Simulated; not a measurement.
# Re2Ga2Si2, PBE: a self-consistent calculation at fixed positions

Program: an electronic-structure code (development build), plane waves with its own PAW datasets. The cell matches entry 4345680 of the Crystallography Open Database, at 1.016 times its volume per atom.

## Input

Lengths are in Å, energies in eV and positions fractional. Keys for the starting density, mixing and convergence are left out.

```yaml
crystal:
  lattice:
    - [3.210582, 0.0, 0.0]
    - [0.0, 3.210582, 0.0]
    - [0.0, 0.0, 8.095305]
  atoms:
    - { symbol: Re, position: [0.75, 0.75, 0.73063] }
    - { symbol: Re, position: [0.25, 0.25, 0.26937] }
    - { symbol: Ga, position: [0.25, 0.25, 0.9146] }
    - { symbol: Ga, position: [0.75, 0.75, 0.0854] }
    - { symbol: Si, position: [0.75, 0.75, 0.4152] }
    - { symbol: Si, position: [0.25, 0.25, 0.5848] }
kpoints:
  mp_grid: { grid: [6, 6, 3], shift: [0.0, 0.0, 0.5] }
magnetization:
  spin_polarized: false
scf:
  occupations: { method: fermi_dirac }
  lower_state_search: "off"
hamiltonian:
  pseudopotentials: { kind: paw }
  xc: pbe
basis:
  ecutwfc: 420
```

## Result

- Free energy: -30575.5490 eV per cell, -5095.9248 eV per atom (its zero depends on the PAW datasets)
- Energy extrapolated to zero smearing: -30575.5435 eV per cell
- Valence electrons: 64
- k-points at the start of the run: 20
- Spin: not polarised

Electrons near each atom are the smooth valence density's integral over a sphere (radii in Å: Re 1.40, Ga 1.40, Si 1.40). The spheres may overlap, only waves up to 11 Å⁻¹ are summed, and the values aren't ionic charges.

| Atom | Electrons |
|---|---|
| Re 1 | 13.86 |
| Re 2 | 13.86 |
| Ga 3 | 12.40 |
| Ga 4 | 12.40 |
| Si 5 | 3.90 |
| Si 6 | 3.90 |

Long-wave Fourier components of the smooth valence density, as its integral over the cell times exp(-iG·r), in electrons:

| h k l | d, Å | Re | Im |
|---|---|---|---|
| 0 0 1 | 8.095 | 11.9 | 0.00 |
| 0 0 2 | 4.048 | -8.73 | 0.00 |
| 0 1 1 | 2.984 | -5.99 | 0.00 |
| 0 1 -1 | 2.984 | 5.99 | 0.00 |
| 1 0 1 | 2.984 | -5.99 | 0.00 |
| 1 0 -1 | 2.984 | 5.99 | 0.00 |
| 0 0 3 | 2.698 | 4.67 | 0.00 |
| 0 1 2 | 2.515 | 16.6 | 0.00 |
| 0 1 -2 | 2.515 | -16.6 | 0.00 |
| 1 0 2 | 2.515 | 16.6 | 0.00 |
| 1 0 -2 | 2.515 | -16.6 | 0.00 |
| 1 1 0 | 2.270 | -27.1 | 0.00 |
| 1 -1 0 | 2.270 | 27.1 | 0.00 |
| 1 1 1 | 2.186 | -11.1 | 0.00 |

This state isn't known to be the ground state.
